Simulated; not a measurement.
# LaAu3B, PBE: a self-consistent calculation at fixed positions

Program: an electronic-structure code (development build), plane waves with its own PAW datasets. The cell is a known structure type with other elements put in, then strained and with its atoms displaced. It was generated, and needn't be a real material.

## Input

Lengths are in Å, energies in eV and positions fractional. Keys for the starting density, mixing and convergence are left out.

```yaml
crystal:
  lattice:
    - [4.491192, 0.066009, 0.022714]
    - [0.066009, 4.444524, 0.075433]
    - [0.022714, 0.075433, 4.504337]
  atoms:
    - { symbol: La, position: [0.983745, 0.999672, 0.994574] }
    - { symbol: Au, position: [0.016841, 0.500745, 0.505662] }
    - { symbol: Au, position: [0.501634, 0.019819, 0.515001] }
    - { symbol: Au, position: [0.509082, 0.507358, 0.987081] }
    - { symbol: B, position: [0.492015, 0.491927, 0.504144] }
kpoints:
  mp_grid: { grid: [4, 4, 4], shift: [0.0, 0.0, 0.5] }
magnetization:
  spin_polarized: false
scf:
  occupations: { method: fermi_dirac }
  lower_state_search: "off"
hamiltonian:
  pseudopotentials: { kind: paw }
  xc: pbe
basis:
  ecutwfc: 420
```

## Result

- Free energy: -45854.9601 eV per cell, -9170.9920 eV per atom (its zero depends on the PAW datasets)
- Energy extrapolated to zero smearing: -45854.9185 eV per cell
- Valence electrons: 71
- k-points at the start of the run: 32
- Spin: not polarised

Electrons near each atom are the smooth valence density's integral over a sphere (radii in Å: La 1.40, Au 1.40, B 1.15). The spheres may overlap, only waves up to 11 Å⁻¹ are summed, and the values aren't ionic charges.

| Atom | Electrons |
|---|---|
| La 1 | 8.25 |
| Au 2 | 18.04 |
| Au 3 | 18.06 |
| Au 4 | 18.03 |
| B 5 | 3.04 |

Long-wave Fourier components of the smooth valence density, as its integral over the cell times exp(-iG·r), in electrons:

| h k l | d, Å | Re | Im |
|---|---|---|---|
| 0 0 1 | 4.502 | -10.6 | 3.48 |
| 1 0 0 | 4.490 | -10.7 | 0.01 |
| 0 1 0 | 4.441 | -10.6 | -1.19 |
| 0 1 1 | 3.216 | -6.19 | 1.99 |
| 1 1 0 | 3.205 | -6.39 | 2.40 |
| 1 0 1 | 3.194 | -6.47 | 0.82 |
| 1 0 -1 | 3.164 | -6.39 | 4.00 |
| 1 -1 0 | 3.112 | -6.34 | 0.14 |
| 0 1 -1 | 3.110 | -6.37 | 2.25 |
| 1 1 1 | 2.650 | 32.7 | -3.78 |
| 1 -1 -1 | 2.581 | 31.8 | 0.66 |
| 1 1 -1 | 2.574 | 31.8 | -2.97 |
| 1 -1 1 | 2.540 | 31.3 | -0.05 |
| 0 0 2 | 2.251 | 27.8 | -0.72 |

This state isn't known to be the ground state.
